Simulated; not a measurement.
# OClK3, HSE06: a self-consistent calculation at fixed positions

Program: an electronic-structure code (development build), plane waves with its own PAW datasets. The cell is a known structure type with other elements put in, at an estimated volume. It was generated, and needn't be a real material.

## Input

Lengths are in Å, energies in eV and positions fractional. Keys for the starting density, mixing and convergence are left out.

```yaml
crystal:
  lattice:
    - [5.152926, 0.0, 0.0]
    - [0.0, 5.152926, 0.0]
    - [0.0, 0.0, 5.152926]
  atoms:
    - { symbol: O, position: [0.0, 0.0, 0.0] }
    - { symbol: Cl, position: [0.5, 0.5, 0.5] }
    - { symbol: K, position: [0.5, 0.0, 0.0] }
    - { symbol: K, position: [0.0, 0.5, 0.0] }
    - { symbol: K, position: [0.0, 0.0, 0.5] }
kpoints:
  mp_grid: { grid: [2, 2, 2], shift: [0, 0, 0] }
magnetization:
  spin_polarized: false
scf:
  occupations: { method: fermi_dirac }
hamiltonian:
  pseudopotentials: { kind: paw }
  xc: hse06
basis:
  ecutwfc: 420
```

## Result

The hybrid ran on the mesh above. Its free energy and density were then corrected to a 4×4×4 mesh, by adding the change that a PBE run showed between the two meshes.

- Free energy: -6267.7358 eV per cell, -1253.5472 eV per atom (its zero depends on the PAW datasets)
- Valence electrons: 40
- k-points at the start of the run: 4
- Spin: not polarised

Electrons near each atom are the smooth valence density's integral over a sphere (radii in Å: O 0.95, Cl 1.28, K 1.40). The spheres may overlap, only waves up to 11 Å⁻¹ are summed, and the values aren't ionic charges.

| Atom | Electrons |
|---|---|
| O 1 | 5.61 |
| Cl 2 | 6.20 |
| K 3 | 7.89 |
| K 4 | 7.89 |
| K 5 | 7.89 |

Long-wave Fourier components of the smooth valence density, as its integral over the cell times exp(-iG·r), in electrons:

| h k l | d, Å | Re | Im |
|---|---|---|---|
| 0 0 1 | 5.153 | 7.35 | 0.00 |
| 0 1 0 | 5.153 | 7.35 | 0.00 |
| 1 0 0 | 5.153 | 7.35 | 0.00 |
| 0 1 1 | 3.644 | 3.99 | 0.00 |
| 0 1 -1 | 3.644 | 3.99 | 0.00 |
| 1 0 1 | 3.644 | 3.99 | 0.00 |
| 1 0 -1 | 3.644 | 3.99 | 0.00 |
| 1 1 0 | 3.644 | 3.99 | 0.00 |
| 1 -1 0 | 3.644 | 3.99 | 0.00 |
| 1 1 1 | 2.975 | -14.0 | 0.00 |
| 1 1 -1 | 2.975 | -14.0 | 0.00 |
| 1 -1 1 | 2.975 | -14.0 | 0.00 |
| 1 -1 -1 | 2.975 | -14.0 | 0.00 |
| 0 0 2 | 2.576 | 19.8 | 0.00 |

This state isn't known to be the ground state.
